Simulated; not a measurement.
# F6CdPt, a composed functional: a self-consistent calculation at fixed positions

Program: an electronic-structure code (development build), plane waves with its own PAW datasets. The cell is a known structure type with other elements put in, then strained and with its atoms displaced. It was generated, and needn't be a real material.

## Input

Lengths are in Å, energies in eV and positions fractional. Keys for the starting density, mixing and convergence are left out.

```yaml
crystal:
  lattice:
    - [5.233814, -0.021698, -0.120429]
    - [-2.635698, 4.395762, -0.037665]
    - [-2.736883, 1.365769, 4.961762]
  atoms:
    - { symbol: F, position: [0.24912, 0.082845, 0.747534] }
    - { symbol: F, position: [0.911141, 0.399987, 0.748953] }
    - { symbol: F, position: [0.579091, 0.742626, 0.762555] }
    - { symbol: F, position: [0.739037, 0.900666, 0.250456] }
    - { symbol: F, position: [0.082747, 0.571092, 0.250616] }
    - { symbol: F, position: [0.429937, 0.256351, 0.246899] }
    - { symbol: Cd, position: [0.496868, 0.500482, 0.50502] }
    - { symbol: Pt, position: [0.998911, 0.999185, 0.993955] }
kpoints:
  mp_grid: { grid: [3, 3, 2], shift: [0, 0, 0] }
magnetization:
  spin_polarized: false
scf:
  occupations: { method: fermi_dirac }
hamiltonian:
  pseudopotentials: { kind: paw }
  xc:
    exchange: hjs_pbesol
    correlation: pbesol
    exx: { coeff: 0.349, omega: 0.286 }
basis:
  ecutwfc: 420
```

## Result

The hybrid ran on the mesh above. Its free energy and density were then corrected to a 4×4×4 mesh, by adding the change that a PBEsol run showed between the two meshes.

- Free energy: -25467.8933 eV per cell, -3183.4867 eV per atom (its zero depends on the PAW datasets)
- Valence electrons: 80
- k-points at the start of the run: 10
- Spin: not polarised

Electrons near each atom are the smooth valence density's integral over a sphere (radii in Å: F 0.96, Cd 1.40, Pt 1.40). The spheres may overlap, only waves up to 11 Å⁻¹ are summed, and the values aren't ionic charges.

| Atom | Electrons |
|---|---|
| F 1 | 6.66 |
| F 2 | 6.69 |
| F 3 | 6.72 |
| F 4 | 6.66 |
| F 5 | 6.69 |
| F 6 | 6.69 |
| Cd 7 | 18.92 |
| Pt 8 | 16.48 |

Long-wave Fourier components of the smooth valence density, as the integral over the cell of the density times exp(-iG·r), in electrons:

| h k l | d, Å | Re | Im |
|---|---|---|---|
| 0 0 1 | 4.927 | -2.06 | 0.99 |
| 1 -1 -1 | 4.335 | -2.18 | -1.16 |
| 0 1 0 | 4.253 | -3.39 | -0.32 |
| 1 0 0 | 4.208 | -3.49 | 0.28 |
| 1 0 -1 | 3.935 | 27.1 | 0.13 |
| 1 -1 0 | 3.821 | 27.8 | 0.96 |
| 0 1 1 | 3.698 | 27.8 | 1.28 |
| 0 1 -1 | 2.888 | 22.6 | -0.38 |
| 1 -1 -2 | 2.883 | 24.2 | -0.39 |
| 1 0 1 | 2.765 | 22.3 | 0.93 |
| 2 -1 -1 | 2.615 | 5.52 | 1.00 |
| 1 -2 -1 | 2.561 | 6.77 | 1.51 |
| 1 0 -2 | 2.539 | -1.85 | -1.47 |
| 1 1 0 | 2.539 | 6.65 | -0.59 |

This state isn't known to be the ground state.
